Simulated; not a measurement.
# Na2Ta2Ag2, a composed functional: a self-consistent calculation at fixed positions

Program: an electronic-structure code (development build), plane waves with its own PAW datasets. The cell is a known structure type with other elements put in, at an estimated volume, with no exact symmetry. It was generated, and needn't be a real material.

## Input

Lengths are in Å, energies in eV and positions fractional. Keys for the starting density, mixing and convergence are left out.

```yaml
crystal:
  lattice:
    - [-2.22702345, 3.64148858, 3.78674358]
    - [4.45497085, -0.0008225, 0.00133271]
    - [2.22567681, 3.64053778, -3.78662025]
  atoms:
    - { symbol: Na, position: [0.634122, 0.582945, 0.385879] }
    - { symbol: Na, position: [0.221162, 0.695631, 0.79356] }
    - { symbol: Ta, position: [0.630188, 0.32963, 0.9764] }
    - { symbol: Ta, position: [0.015093, 0.313781, 0.383324] }
    - { symbol: Ag, position: [0.207495, 0.972618, 0.247331] }
    - { symbol: Ag, position: [0.752346, 0.976541, 0.794239] }
kpoints:
  mp_grid: { grid: [4, 5, 4], shift: [0.5, 0.0, 0.5] }
magnetization:
  spin_polarized: false
scf:
  occupations: { method: cold, width: 0.1529 }
  lower_state_search: "off"
hamiltonian:
  pseudopotentials: { kind: paw }
  xc: { exchange: { slater: 0.26, pbe: 0.74 }, correlation: pbe }
basis:
  ecutwfc: 420
```

## Result

- Free energy: -37724.5078 eV per cell, -6287.4180 eV per atom (its zero depends on the PAW datasets)
- Energy extrapolated to zero smearing: -37724.5040 eV per cell
- Valence electrons: 82
- k-points at the start of the run: 40
- Spin: not polarised

Electrons near each atom are the smooth valence density's integral over a sphere (radii in Å: Na 1.40, Ta 1.40, Ag 1.40). The spheres may overlap, only waves up to 11 Å⁻¹ are summed, and the values aren't ionic charges.

| Atom | Electrons |
|---|---|
| Na 1 | 8.54 |
| Na 2 | 8.47 |
| Ta 3 | 11.17 |
| Ta 4 | 11.15 |
| Ag 5 | 18.32 |
| Ag 6 | 18.40 |

Long-wave Fourier components of the smooth valence density, as its integral over the cell times exp(-iG·r), in electrons:

| h k l | d, Å | Re | Im |
|---|---|---|---|
| 1 0 0 | 5.250 | 3.90 | 5.23 |
| 0 0 1 | 5.250 | 3.46 | -3.58 |
| 0 1 0 | 3.841 | 12.9 | 0.30 |
| 1 -1 -1 | 3.839 | 17.4 | 1.47 |
| 1 -1 0 | 3.801 | -1.76 | -1.24 |
| 0 1 1 | 3.800 | -1.18 | 1.10 |
| 1 0 -1 | 3.787 | 11.4 | 9.61 |
| 1 0 1 | 3.641 | -25.5 | -1.24 |
| 0 1 -1 | 2.683 | 11.9 | -3.65 |
| 1 1 0 | 2.683 | 13.0 | -5.69 |
| 2 -1 -1 | 2.682 | 9.49 | -6.94 |
| 1 -1 -2 | 2.682 | 10.3 | -5.39 |
| 1 -1 1 | 2.643 | -26.1 | -12.7 |
| 2 -1 0 | 2.642 | -20.5 | 17.7 |

This state isn't known to be the ground state.
